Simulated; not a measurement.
# Tl3Se3As, PBE: a self-consistent calculation at fixed positions

Program: an electronic-structure code (development build), plane waves with its own PAW datasets. The cell is a slab in vacuum. It was generated, and needn't be a real material.

## Input

Lengths are in Å, energies in eV and positions fractional. Keys for the starting density, mixing and convergence are left out.

```yaml
crystal:
  lattice:
    - [6.458001, 0.0, 0.0]
    - [-1.636182, 5.886925, 0.0]
    - [0.0, 0.0, 19.09316667]
  atoms:
    - { symbol: Tl, position: [0.917057, 0.281235, 0.59369412] }
    - { symbol: Tl, position: [0.096572, 0.103591, 0.40630588] }
    - { symbol: Tl, position: [0.246189, 0.882736, 0.58337438] }
    - { symbol: Se, position: [0.546918, 0.926451, 0.42459567] }
    - { symbol: Se, position: [0.359475, 0.350704, 0.5337234] }
    - { symbol: Se, position: [0.944841, 0.538835, 0.42856536] }
    - { symbol: As, position: [0.572369, 0.608848, 0.45991929] }
kpoints:
  mp_grid: { grid: [3, 3, 1], shift: [0.0, 0.0, 0.0] }
magnetization:
  spin_polarized: false
scf:
  occupations: { method: fermi_dirac }
hamiltonian:
  pseudopotentials: { kind: paw }
  xc: pbe
basis:
  ecutwfc: 420
efield:
  axis: 3
  dipole_correction: true
```

## Result

- Free energy: -55594.7607 eV per cell, -7942.1087 eV per atom (its zero depends on the PAW datasets)
- Energy extrapolated to zero smearing: -55594.6695 eV per cell
- Valence electrons: 102
- k-points at the start of the run: 5
- Spin: not polarised

Electrons near each atom are the smooth valence density's integral over a sphere (radii in Å: Tl 1.40, Se 1.40, As 1.40). The spheres may overlap, only waves up to 11 Å⁻¹ are summed, and the values aren't ionic charges.

| Atom | Electrons |
|---|---|
| Tl 1 | 11.15 |
| Tl 2 | 11.16 |
| Tl 3 | 11.15 |
| Se 4 | 15.14 |
| Se 5 | 15.06 |
| Se 6 | 14.80 |
| As 7 | 14.31 |

Long-wave Fourier components of the smooth valence density, as the integral over the cell of the density times exp(-iG·r), in electrons:

| h k l | d, Å | Re | Im |
|---|---|---|---|
| 0 0 1 | 19.093 | -90.5 | -8.14 |
| 0 0 2 | 9.547 | 60.3 | 14.6 |
| 0 0 3 | 6.364 | -22.6 | -18.1 |
| 1 0 0 | 6.222 | -2.71 | -7.85 |
| 1 0 1 | 5.916 | 11.9 | 8.82 |
| 1 0 -1 | 5.916 | -1.73 | 5.25 |
| 0 1 0 | 5.887 | -5.60 | -3.17 |
| 0 1 1 | 5.626 | 14.8 | 1.31 |
| 0 1 -1 | 5.626 | -0.35 | 3.23 |
| 1 0 2 | 5.213 | -23.8 | -8.00 |
| 1 0 -2 | 5.213 | 2.01 | -1.95 |
| 0 1 2 | 5.011 | -24.8 | 0.71 |
| 0 1 -2 | 5.011 | 2.60 | -1.18 |
| 1 -1 0 | 4.996 | 1.40 | 4.23 |

This state isn't known to be the ground state.
